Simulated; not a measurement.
# AuCa, LDA with spin-orbit coupling: a self-consistent calculation at fixed positions

Program: an electronic-structure code (development build), plane waves with its own PAW datasets. The cell is a known structure type with other elements put in, at an estimated volume. It was generated, and needn't be a real material.

## Input

Lengths are in Å, energies in eV and positions fractional. Keys for the starting density, mixing and convergence are left out.

```yaml
crystal:
  lattice:
    - [3.822898, 0.0, 0.0]
    - [0.0, 3.822898, 0.0]
    - [0.0, 0.0, 3.822898]
  atoms:
    - { symbol: Au, position: [0.0, 0.0, 0.0] }
    - { symbol: Ca, position: [0.5, 0.5, 0.5] }
kpoints:
  mp_grid: { grid: [5, 5, 5], shift: [0.0, 0.0, 0.0] }
magnetization:
  noncollinear: true
  spin_orbit: true
scf:
  occupations: { method: fermi_dirac }
hamiltonian:
  pseudopotentials: { kind: paw_fr }
  xc: lda
basis:
  ecutwfc: 420
```

## Result

- Free energy: -14674.7373 eV per cell, -7337.3686 eV per atom (its zero depends on the PAW datasets)
- Energy extrapolated to zero smearing: -14674.7171 eV per cell
- Valence electrons: 29
- k-points at the start of the run: 10
- Spin: spinor wavefunctions, with every site's spin moment under 0.01 μB

Electrons near each atom are the smooth valence density's integral over a sphere (radii in Å: Au 1.40, Ca 1.40). The spheres may overlap, only waves up to 11 Å⁻¹ are summed, and the values aren't ionic charges.

| Atom | Electrons |
|---|---|
| Au 1 | 17.72 |
| Ca 2 | 8.35 |

Long-wave Fourier components of the smooth valence density, as the integral over the cell of the density times exp(-iG·r), in electrons:

| h k l | d, Å | Re | Im |
|---|---|---|---|
| 0 0 1 | 3.823 | 7.39 | 0.00 |
| 0 1 0 | 3.823 | 7.39 | 0.00 |
| 1 0 0 | 3.823 | 7.39 | 0.00 |
| 0 1 1 | 2.703 | 15.6 | 0.00 |
| 0 1 -1 | 2.703 | 15.6 | 0.00 |
| 1 0 1 | 2.703 | 15.6 | 0.00 |
| 1 0 -1 | 2.703 | 15.6 | 0.00 |
| 1 1 0 | 2.703 | 15.6 | 0.00 |
| 1 -1 0 | 2.703 | 15.6 | 0.00 |
| 1 1 1 | 2.207 | 4.03 | 0.00 |
| 1 1 -1 | 2.207 | 4.03 | 0.00 |
| 1 -1 1 | 2.207 | 4.03 | 0.00 |
| 1 -1 -1 | 2.207 | 4.03 | 0.00 |
| 0 0 2 | 1.911 | 9.81 | 0.00 |

This state isn't known to be the ground state.
